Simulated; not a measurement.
# Zr2Ir, RPBE with spin-orbit coupling: a self-consistent calculation at fixed positions

Program: an electronic-structure code (development build), plane waves with its own PAW datasets. The cell is a known structure type with other elements put in, at an estimated volume. It was generated, and needn't be a real material.

## Input

Lengths are in Å, energies in eV and positions fractional. Keys for the starting density, mixing and convergence are left out.

```yaml
crystal:
  lattice:
    - [0.0, 3.16363, 0.0]
    - [3.16363, 0.0, 0.0]
    - [1.581815, 1.581815, -5.559557]
  atoms:
    - { symbol: Zr, position: [0.34, 0.34, 0.32] }
    - { symbol: Zr, position: [0.66, 0.66, 0.68] }
    - { symbol: Ir, position: [0.0, 0.0, 0.0] }
kpoints:
  mp_grid: { grid: [6, 6, 3], shift: [0.0, 0.0, 0.5] }
magnetization:
  noncollinear: true
  spin_orbit: true
scf:
  occupations: { method: fermi_dirac }
hamiltonian:
  pseudopotentials: { kind: paw_fr }
  xc: rpbe
basis:
  ecutwfc: 420
```

## Result

- Free energy: -20365.0873 eV per cell, -6788.3624 eV per atom (its zero depends on the PAW datasets)
- Energy extrapolated to zero smearing: -20365.0553 eV per cell
- Valence electrons: 41
- k-points at the start of the run: 34
- Spin: spinor wavefunctions, with every site's spin moment under 0.01 μB

Electrons near each atom are the smooth valence density's integral over a sphere (radii in Å: Zr 1.40, Ir 1.40). The spheres may overlap, only waves up to 11 Å⁻¹ are summed, and the values aren't ionic charges.

| Atom | Electrons |
|---|---|
| Zr 1 | 10.24 |
| Zr 2 | 10.24 |
| Ir 3 | 15.97 |

Long-wave Fourier components of the smooth valence density, as the integral over the cell of the density times exp(-iG·r), in electrons:

| h k l | d, Å | Re | Im |
|---|---|---|---|
| 0 0 1 | 5.560 | 6.26 | 0.00 |
| 0 1 0 | 3.043 | 3.62 | 0.00 |
| 0 1 1 | 3.043 | 3.62 | 0.00 |
| 1 0 0 | 3.043 | 3.62 | 0.00 |
| 1 0 1 | 3.043 | 3.62 | 0.00 |
| 0 0 2 | 2.780 | 2.31 | 0.00 |
| 0 1 2 | 2.406 | 16.3 | 0.00 |
| 0 1 -1 | 2.406 | 16.3 | 0.00 |
| 1 0 2 | 2.406 | 16.3 | 0.00 |
| 1 0 -1 | 2.406 | 16.3 | 0.00 |
| 1 1 1 | 2.237 | 14.5 | 0.00 |
| 1 -1 0 | 2.237 | 14.5 | 0.00 |
| 1 1 0 | 2.075 | 3.20 | 0.00 |
| 1 1 2 | 2.075 | 3.20 | 0.00 |

This state isn't known to be the ground state.
